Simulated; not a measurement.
# Rh7Ti6, r2SCAN: a self-consistent calculation at fixed positions

Program: an electronic-structure code (development build), plane waves with its own PAW datasets. The cell is disordered. It was generated, and needn't be a real material.

## Input

Lengths are in Å, energies in eV and positions fractional. Keys for the starting density, mixing and convergence are left out.

```yaml
crystal:
  lattice:
    - [5.194013, -0.132835, 1.366709]
    - [-0.137221, 5.37722, -0.630738]
    - [0.602671, -0.07798, 6.614316]
  atoms:
    - { symbol: Rh, position: [0.063273, 0.118369, 0.839861] }
    - { symbol: Rh, position: [0.303017, 0.425561, 0.413028] }
    - { symbol: Rh, position: [0.139915, 0.71531, 0.274405] }
    - { symbol: Rh, position: [0.209709, 0.5169, 0.90457] }
    - { symbol: Rh, position: [0.893064, 0.724081, 0.85896] }
    - { symbol: Rh, position: [0.702946, 0.881588, 0.216384] }
    - { symbol: Ti, position: [0.54946, 0.423212, 0.027918] }
    - { symbol: Ti, position: [0.690165, 0.747865, 0.593343] }
    - { symbol: Rh, position: [0.470086, 0.854907, 0.973664] }
    - { symbol: Ti, position: [0.776665, 0.415171, 0.291533] }
    - { symbol: Ti, position: [0.134045, 0.126942, 0.182828] }
    - { symbol: Ti, position: [0.480965, 0.123876, 0.552991] }
    - { symbol: Ti, position: [0.860739, 0.338326, 0.645143] }
kpoints:
  mp_grid: { grid: [4, 4, 3], shift: [0.0, 0.5, 0.0] }
magnetization:
  spin_polarized: false
scf:
  occupations: { method: fermi_dirac }
  lower_state_search: "off"
hamiltonian:
  pseudopotentials: { kind: paw }
  xc: r2scan
basis:
  ecutwfc: 500
```

## Result

- Free energy: -59926.2179 eV per cell, -4609.7091 eV per atom (its zero depends on the PAW datasets)
- Energy extrapolated to zero smearing: -59926.0181 eV per cell
- Valence electrons: 191
- k-points at the start of the run: 24
- Spin: not polarised

Electrons near each atom are the smooth valence density's integral over a sphere (radii in Å: Rh 1.40, Ti 1.40). The spheres may overlap, only waves up to 11 Å⁻¹ are summed, and the values aren't ionic charges.

| Atom | Electrons |
|---|---|
| Rh 1 | 16.96 |
| Rh 2 | 16.96 |
| Rh 3 | 17.00 |
| Rh 4 | 17.15 |
| Rh 5 | 17.46 |
| Rh 6 | 16.88 |
| Ti 7 | 11.64 |
| Ti 8 | 11.45 |
| Rh 9 | 17.30 |
| Ti 10 | 11.69 |
| Ti 11 | 11.68 |
| Ti 12 | 11.49 |
| Ti 13 | 11.59 |

Long-wave Fourier components of the smooth valence density, as its integral over the cell times exp(-iG·r), in electrons:

| h k l | d, Å | Re | Im |
|---|---|---|---|
| 0 0 1 | 6.205 | 19.8 | -6.13 |
| 0 1 0 | 5.366 | -11.5 | 12.5 |
| 1 0 0 | 5.046 | 5.93 | -3.02 |
| 1 0 1 | 4.776 | 0.43 | 1.79 |
| 0 1 -1 | 4.300 | 1.79 | 16.5 |
| 0 1 1 | 3.855 | 12.2 | 18.2 |
| 1 -1 1 | 3.800 | 5.53 | 12.0 |
| 1 -1 0 | 3.746 | 10.7 | 12.1 |
| 1 1 0 | 3.611 | -17.1 | 5.58 |
| 1 0 -1 | 3.397 | 10.0 | -16.4 |
| 1 1 1 | 3.373 | 16.9 | -17.7 |
| 1 0 2 | 3.157 | -12.0 | 7.10 |
| 0 0 2 | 3.103 | -5.61 | 20.1 |
| 1 1 -1 | 2.918 | -4.53 | -0.35 |

This state isn't known to be the ground state.
